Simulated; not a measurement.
# O4Pb2Zn4, PBE: a self-consistent calculation at fixed positions

Program: an electronic-structure code (development build), plane waves with its own PAW datasets. The cell is a known structure type with other elements put in, then strained and with its atoms displaced. It was generated, and needn't be a real material.

## Input

Lengths are in Å, energies in eV and positions fractional. Keys for the starting density, mixing and convergence are left out.

```yaml
crystal:
  lattice:
    - [2.747918, 4.224801, 3.117846]
    - [5.843508, 0.108112, -0.104934]
    - [-2.593083, 4.175902, -3.187054]
  atoms:
    - { symbol: O, position: [0.57782, 0.911831, 0.762371] }
    - { symbol: O, position: [0.240903, 0.637269, 0.110077] }
    - { symbol: O, position: [0.348453, 0.171475, 0.259415] }
    - { symbol: O, position: [0.767033, 0.324907, 0.874176] }
    - { symbol: Pb, position: [0.349976, 0.764285, 0.921257] }
    - { symbol: Pb, position: [0.639879, 0.25516, 0.145883] }
    - { symbol: Zn, position: [0.488624, 0.982537, 0.499536] }
    - { symbol: Zn, position: [0.020967, 0.485243, 0.983543] }
    - { symbol: Zn, position: [0.015107, 0.515921, 0.484912] }
    - { symbol: Zn, position: [0.019401, 0.973137, 0.518535] }
kpoints:
  mp_grid: { grid: [4, 4, 4], shift: [0.5, 0.0, 0.0] }
magnetization:
  spin_polarized: false
scf:
  occupations: { method: methfessel_paxton, width: 0.0252 }
  lower_state_search: "off"
hamiltonian:
  pseudopotentials: { kind: paw }
  xc: pbe
basis:
  ecutwfc: 420
```

## Result

- Free energy: -39350.6772 eV per cell, -3935.0677 eV per atom (its zero depends on the PAW datasets)
- Energy extrapolated to zero smearing: -39350.6771 eV per cell
- Valence electrons: 100
- k-points at the start of the run: 32
- Spin: not polarised

Electrons near each atom are the smooth valence density's integral over a sphere (radii in Å: O 0.95, Pb 1.40, Zn 1.40). The spheres may overlap, only waves up to 11 Å⁻¹ are summed, and the values aren't ionic charges.

| Atom | Electrons |
|---|---|
| O 1 | 5.64 |
| O 2 | 5.85 |
| O 3 | 5.67 |
| O 4 | 5.68 |
| Pb 5 | 12.42 |
| Pb 6 | 12.16 |
| Zn 7 | 11.64 |
| Zn 8 | 11.35 |
| Zn 9 | 11.33 |
| Zn 10 | 11.20 |

Long-wave Fourier components of the smooth valence density, as its integral over the cell times exp(-iG·r), in electrons:

| h k l | d, Å | Re | Im |
|---|---|---|---|
| 0 0 1 | 5.128 | 3.54 | -1.71 |
| 1 0 0 | 5.052 | 0.21 | -6.60 |
| 1 1 0 | 4.861 | -6.01 | 1.64 |
| 0 1 -1 | 4.703 | -8.63 | -6.01 |
| 0 1 0 | 4.524 | 1.68 | 0.28 |
| 1 0 1 | 4.198 | -12.1 | 1.32 |
| 1 1 -1 | 4.112 | 3.46 | -0.60 |
| 1 0 -1 | 3.200 | -2.86 | -2.17 |
| 1 1 1 | 3.138 | 25.0 | -1.73 |
| 1 -1 1 | 3.020 | -25.3 | 3.25 |
| 2 1 0 | 2.960 | -1.11 | 7.12 |
| 0 1 -2 | 2.916 | -0.43 | 13.0 |
| 1 2 -1 | 2.907 | 0.33 | 4.35 |
| 0 1 1 | 2.789 | -28.9 | 1.56 |

This state isn't known to be the ground state.
